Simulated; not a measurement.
# Li2TaF8Hf, PBE: a self-consistent calculation at fixed positions

Program: an electronic-structure code (development build), plane waves with its own PAW datasets. The cell is a known structure type with other elements put in, then strained and with its atoms displaced. It was generated, and needn't be a real material.

## Input

Lengths are in Å, energies in eV and positions fractional. Keys for the starting density, mixing and convergence are left out.

```yaml
crystal:
  lattice:
    - [-0.01208, 5.042051, 0.011896]
    - [5.069255, -0.01208, -0.032892]
    - [2.562486, 2.502726, -5.167751]
  atoms:
    - { symbol: Li, position: [0.523238, 0.510277, 0.991531] }
    - { symbol: Ta, position: [0.946564, 0.993522, 0.027498] }
    - { symbol: F, position: [0.5514, 0.701363, 0.178279] }
    - { symbol: F, position: [0.296968, 0.773576, 0.802879] }
    - { symbol: F, position: [0.307925, 0.130599, 0.156977] }
    - { symbol: F, position: [0.884459, 0.441215, 0.802009] }
    - { symbol: F, position: [0.994676, 0.601606, 0.350512] }
    - { symbol: F, position: [0.356314, 0.332984, 0.609223] }
    - { symbol: F, position: [0.663902, 0.99162, 0.339248] }
    - { symbol: F, position: [0.990926, 0.033337, 0.638758] }
    - { symbol: Hf, position: [0.246705, 0.753796, 0.494336] }
    - { symbol: Li, position: [0.768345, 0.250515, 0.467731] }
kpoints:
  mp_grid: { grid: [4, 4, 4], shift: [0.5, 0.5, 0.0] }
magnetization:
  spin_polarized: false
scf:
  occupations: { method: fermi_dirac }
  lower_state_search: "off"
hamiltonian:
  pseudopotentials: { kind: paw }
  xc: pbe
basis:
  ecutwfc: 420
```

## Result

- Free energy: -32539.4299 eV per cell, -2711.6192 eV per atom (its zero depends on the PAW datasets)
- Energy extrapolated to zero smearing: -32539.3306 eV per cell
- Valence electrons: 101
- k-points at the start of the run: 32
- Spin: not polarised

Electrons near each atom are the smooth valence density's integral over a sphere (radii in Å: Li 1.40, Ta 1.40, F 0.96, Hf 1.40). The spheres may overlap, only waves up to 11 Å⁻¹ are summed, and the values aren't ionic charges.

| Atom | Electrons |
|---|---|
| Li 1 | 3.81 |
| Ta 2 | 11.32 |
| F 3 | 6.81 |
| F 4 | 6.75 |
| F 5 | 6.75 |
| F 6 | 6.79 |
| F 7 | 6.77 |
| F 8 | 6.75 |
| F 9 | 6.86 |
| F 10 | 6.76 |
| Hf 11 | 24.40 |
| Li 12 | 3.68 |

Long-wave Fourier components of the smooth valence density, as its integral over the cell times exp(-iG·r), in electrons:

| h k l | d, Å | Re | Im |
|---|---|---|---|
| 0 0 1 | 5.157 | -17.9 | -3.41 |
| 0 1 1 | 4.573 | 10.4 | -21.1 |
| 1 0 0 | 4.538 | 7.35 | -20.3 |
| 0 1 0 | 4.526 | 9.10 | 22.0 |
| 1 0 1 | 4.521 | 6.14 | 28.1 |
| 1 -1 0 | 3.583 | -12.9 | 1.98 |
| 1 1 1 | 3.566 | -7.01 | 2.88 |
| 1 -1 -1 | 2.960 | 20.4 | 2.09 |
| 1 1 2 | 2.941 | 23.9 | 5.71 |
| 1 -1 1 | 2.925 | 24.2 | -1.48 |
| 1 1 0 | 2.925 | 19.8 | -1.13 |
| 0 1 2 | 2.863 | -6.10 | 0.55 |
| 1 0 -1 | 2.847 | -6.81 | 8.10 |
| 1 0 2 | 2.834 | -4.84 | -7.92 |

This state isn't known to be the ground state.
